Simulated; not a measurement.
# Mg8Na8Sb8, r2SCAN: a self-consistent calculation at fixed positions

Program: an electronic-structure code (development build), plane waves with its own PAW datasets. The cell is strained, with displaced atoms. It was generated, and needn't be a real material.

## Input

Lengths are in Å, energies in eV and positions fractional. Keys for the starting density, mixing and convergence are left out.

```yaml
crystal:
  lattice:
    - [4.492942, -0.105531, -7.641583]
    - [-0.027171, 9.166984, 0.111995]
    - [4.629592, 0.078359, 7.724807]
  atoms:
    - { symbol: Mg, position: [0.9996, 0.003166, 0.998119] }
    - { symbol: Mg, position: [0.998255, 0.497966, 0.00148] }
    - { symbol: Mg, position: [0.504566, 0.999322, 0.506133] }
    - { symbol: Mg, position: [0.497362, 0.50185, 0.494085] }
    - { symbol: Mg, position: [0.24608, 0.253891, 0.242882] }
    - { symbol: Mg, position: [0.246524, 0.748257, 0.250629] }
    - { symbol: Mg, position: [0.751386, 0.247115, 0.746672] }
    - { symbol: Mg, position: [0.74706, 0.742031, 0.754533] }
    - { symbol: Na, position: [0.423023, 0.004903, 0.066388] }
    - { symbol: Na, position: [0.432101, 0.501356, 0.073127] }
    - { symbol: Na, position: [0.93507, 0.000371, 0.570957] }
    - { symbol: Na, position: [0.925863, 0.501843, 0.562668] }
    - { symbol: Na, position: [0.320857, 0.249287, 0.68382] }
    - { symbol: Na, position: [0.318882, 0.743388, 0.682258] }
    - { symbol: Na, position: [0.820818, 0.249689, 0.180652] }
    - { symbol: Na, position: [0.81217, 0.746759, 0.179211] }
    - { symbol: Sb, position: [0.138304, 0.995705, 0.355398] }
    - { symbol: Sb, position: [0.137434, 0.504302, 0.361856] }
    - { symbol: Sb, position: [0.635247, 0.004446, 0.860626] }
    - { symbol: Sb, position: [0.636087, 0.497182, 0.862478] }
    - { symbol: Sb, position: [0.107139, 0.249193, 0.890108] }
    - { symbol: Sb, position: [0.107514, 0.749634, 0.887994] }
    - { symbol: Sb, position: [0.613202, 0.245327, 0.381199] }
    - { symbol: Sb, position: [0.615604, 0.749084, 0.383129] }
kpoints:
  mp_grid: { grid: [3, 2, 3], shift: [0.5, 0.5, 0.5] }
magnetization:
  spin_polarized: false
scf:
  occupations: { method: cold, width: 0.0298 }
  lower_state_search: "off"
hamiltonian:
  pseudopotentials: { kind: paw }
  xc: r2scan
basis:
  ecutwfc: 500
```

## Result

- Free energy: -79328.8514 eV per cell, -3305.3688 eV per atom (its zero depends on the PAW datasets)
- Energy extrapolated to zero smearing: -79328.8514 eV per cell
- Valence electrons: 272
- k-points at the start of the run: 9
- Spin: not polarised

Electrons near each atom are the smooth valence density's integral over a sphere (radii in Å: Mg 1.40, Na 1.40, Sb 1.40). The spheres may overlap, only waves up to 11 Å⁻¹ are summed, and the values aren't ionic charges.

| Atom | Electrons |
|---|---|
| Mg 1 | 8.97 |
| Mg 2 | 8.95 |
| Mg 3 | 8.93 |
| Mg 4 | 8.92 |
| Mg 5 | 8.94 |
| Mg 6 | 8.96 |
| Mg 7 | 8.95 |
| Mg 8 | 8.93 |
| Na 9 | 8.20 |
| Na 10 | 8.20 |
| Na 11 | 8.19 |
| Na 12 | 8.20 |
| Na 13 | 8.19 |
| Na 14 | 8.20 |
| Na 15 | 8.20 |
| Na 16 | 8.21 |
| Sb 17 | 13.27 |
| Sb 18 | 13.28 |
| Sb 19 | 13.27 |
| Sb 20 | 13.27 |
| Sb 21 | 13.31 |
| Sb 22 | 13.27 |
| Sb 23 | 13.25 |
| Sb 24 | 13.25 |

Long-wave Fourier components of the smooth valence density, as the integral over the cell of the density times exp(-iG·r), in electrons:

| h k l | d, Å | Re | Im |
|---|---|---|---|
| 0 1 0 | 9.165 | -0.73 | -0.14 |
| 0 0 1 | 7.906 | 1.81 | -1.35 |
| 1 0 0 | 7.781 | 0.64 | 0.81 |
| 1 0 -1 | 7.681 | 48.3 | -0.22 |
| 0 1 1 | 6.007 | 1.13 | -0.70 |
| 1 -1 0 | 5.984 | -0.45 | -0.46 |
| 0 1 -1 | 5.966 | -0.24 | -2.72 |
| 1 -1 -1 | 5.958 | 1.42 | -0.25 |
| 1 1 0 | 5.881 | 0.79 | -0.08 |
| 1 1 -1 | 5.818 | -0.45 | -1.41 |
| 0 2 0 | 4.582 | 0.03 | -4.23 |
| 1 0 1 | 4.561 | 0.02 | -1.09 |
| 1 0 -2 | 4.500 | 3.29 | -0.40 |
| 2 0 -1 | 4.431 | 2.71 | -2.26 |

This state isn't known to be the ground state.
